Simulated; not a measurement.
# I2CH2, a composed functional: a self-consistent calculation at fixed positions

Program: an electronic-structure code (development build), plane waves with its own PAW datasets. The cell is strained, with displaced atoms. It was generated, and needn't be a real material.

## Input

Lengths are in Å, energies in eV and positions fractional. Keys for the starting density, mixing and convergence are left out.

```yaml
crystal:
  lattice:
    - [-3.612923, -0.05379, 2.229589]
    - [3.829219, 0.107831, 2.563946]
    - [0.251396, 6.57054, 2.47081]
  atoms:
    - { symbol: I, position: [0.100427, 0.110226, 0.267401] }
    - { symbol: I, position: [0.371698, 0.379029, 0.730466] }
    - { symbol: C, position: [0.99748, 0.993329, 0.992396] }
    - { symbol: H, position: [0.77117, 0.984211, 0.99516] }
    - { symbol: H, position: [0.99661, 0.753385, 0.993518] }
kpoints:
  mp_grid: { grid: [5, 5, 3], shift: [0.0, 0.5, 0.0] }
magnetization:
  spin_polarized: false
scf:
  occupations: { method: fermi_dirac, width: 0.062 }
  lower_state_search: "off"
hamiltonian:
  pseudopotentials: { kind: paw }
  xc: { exchange: r2scan, correlation: pbe }
basis:
  ecutwfc: 500
```

## Result

- Free energy: -15338.1480 eV per cell, -3067.6296 eV per atom (its zero depends on the PAW datasets)
- Energy extrapolated to zero smearing: -15338.1480 eV per cell
- Valence electrons: 40
- k-points at the start of the run: 38
- Spin: not polarised

Electrons near each atom are the smooth valence density's integral over a sphere (radii in Å: I 1.40, C 1.06, H 0.66). The spheres may overlap, only waves up to 11 Å⁻¹ are summed, and the values aren't ionic charges.

| Atom | Electrons |
|---|---|
| I 1 | 15.10 |
| I 2 | 15.17 |
| C 3 | 4.35 |
| H 4 | 1.10 |
| H 5 | 0.86 |

Long-wave Fourier components of the smooth valence density, as its integral over the cell times exp(-iG·r), in electrons:

| h k l | d, Å | Re | Im |
|---|---|---|---|
| 0 0 1 | 6.538 | 1.79 | 0.20 |
| 0 1 1 | 4.039 | 4.28 | -15.4 |
| 0 1 0 | 3.943 | 4.15 | -15.3 |
| 1 0 0 | 3.711 | 4.91 | -14.7 |
| 1 -1 0 | 3.707 | 26.4 | 1.17 |
| 1 0 1 | 3.698 | 5.02 | -14.8 |
| 1 -1 -1 | 3.285 | 0.19 | -0.31 |
| 0 0 2 | 3.269 | -17.4 | 0.03 |
| 1 -1 1 | 3.168 | 0.52 | -0.06 |
| 0 1 2 | 3.085 | 2.11 | 18.1 |
| 0 1 -1 | 2.961 | 2.46 | 17.1 |
| 1 0 -1 | 2.900 | 1.59 | 16.7 |
| 1 0 2 | 2.882 | 1.20 | 16.7 |
| 1 -1 -2 | 2.505 | -14.4 | -0.91 |

This state isn't known to be the ground state.
